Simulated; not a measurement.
# BiKS2, a composed functional: a self-consistent calculation at fixed positions

Program: an electronic-structure code (development build), plane waves with its own PAW datasets. The cell is strained, with displaced atoms. It was generated, and needn't be a real material.

## Input

Lengths are in Å, energies in eV and positions fractional. Keys for the starting density, mixing and convergence are left out.

```yaml
crystal:
  lattice:
    - [1.923942, 3.425987, 0.026509]
    - [-2.112782, 3.535014, 0.021537]
    - [0.071814, -2.270862, 7.435609]
  atoms:
    - { symbol: Bi, position: [0.027063, 0.992602, 0.004076] }
    - { symbol: K, position: [0.515995, 0.478991, 0.499134] }
    - { symbol: S, position: [0.673405, 0.80552, 0.234471] }
    - { symbol: S, position: [0.287953, 0.302821, 0.804579] }
kpoints:
  mp_grid: { grid: [5, 5, 3], shift: [0.5, 0.0, 0.5] }
magnetization:
  spin_polarized: false
scf:
  occupations: { method: fermi_dirac }
  lower_state_search: "off"
hamiltonian:
  pseudopotentials: { kind: paw }
  xc:
    exchange: { pbe: { weight: 1.0, kappa: 0.981, mu: 0.1853 } }
    correlation: { pbe: { weight: 1.0, beta: 0.0495 } }
basis:
  ecutwfc: 420
```

## Result

- Free energy: -15686.9201 eV per cell, -3921.7300 eV per atom (its zero depends on the PAW datasets)
- Energy extrapolated to zero smearing: -15686.9201 eV per cell
- Valence electrons: 36
- k-points at the start of the run: 38
- Spin: not polarised

Electrons near each atom are the smooth valence density's integral over a sphere (radii in Å: Bi 1.40, K 1.40, S 1.32). The spheres may overlap, only waves up to 11 Å⁻¹ are summed, and the values aren't ionic charges.

| Atom | Electrons |
|---|---|
| Bi 1 | 12.67 |
| K 2 | 7.88 |
| S 3 | 5.31 |
| S 4 | 5.32 |

Long-wave Fourier components of the smooth valence density, as the integral over the cell of the density times exp(-iG·r), in electrons:

| h k l | d, Å | Re | Im |
|---|---|---|---|
| 0 0 1 | 7.451 | 7.55 | -0.71 |
| 0 0 2 | 3.725 | 9.04 | 1.16 |
| 0 1 0 | 3.531 | 3.42 | -0.41 |
| 1 1 -1 | 3.428 | 4.07 | -1.11 |
| 0 1 -1 | 3.399 | 8.22 | 2.71 |
| 1 0 0 | 3.375 | 0.83 | -1.15 |
| 1 1 0 | 3.333 | 8.37 | 0.39 |
| 1 0 -1 | 3.252 | 7.98 | -3.25 |
| 0 1 1 | 3.016 | 17.7 | -1.55 |
| 1 1 -2 | 2.934 | 17.7 | -0.31 |
| 1 0 1 | 2.922 | 16.7 | -1.91 |
| 0 1 -2 | 2.785 | 0.55 | 0.31 |
| 1 1 1 | 2.763 | 0.13 | -0.40 |
| 1 0 -2 | 2.699 | 2.08 | -0.45 |

This state isn't known to be the ground state.
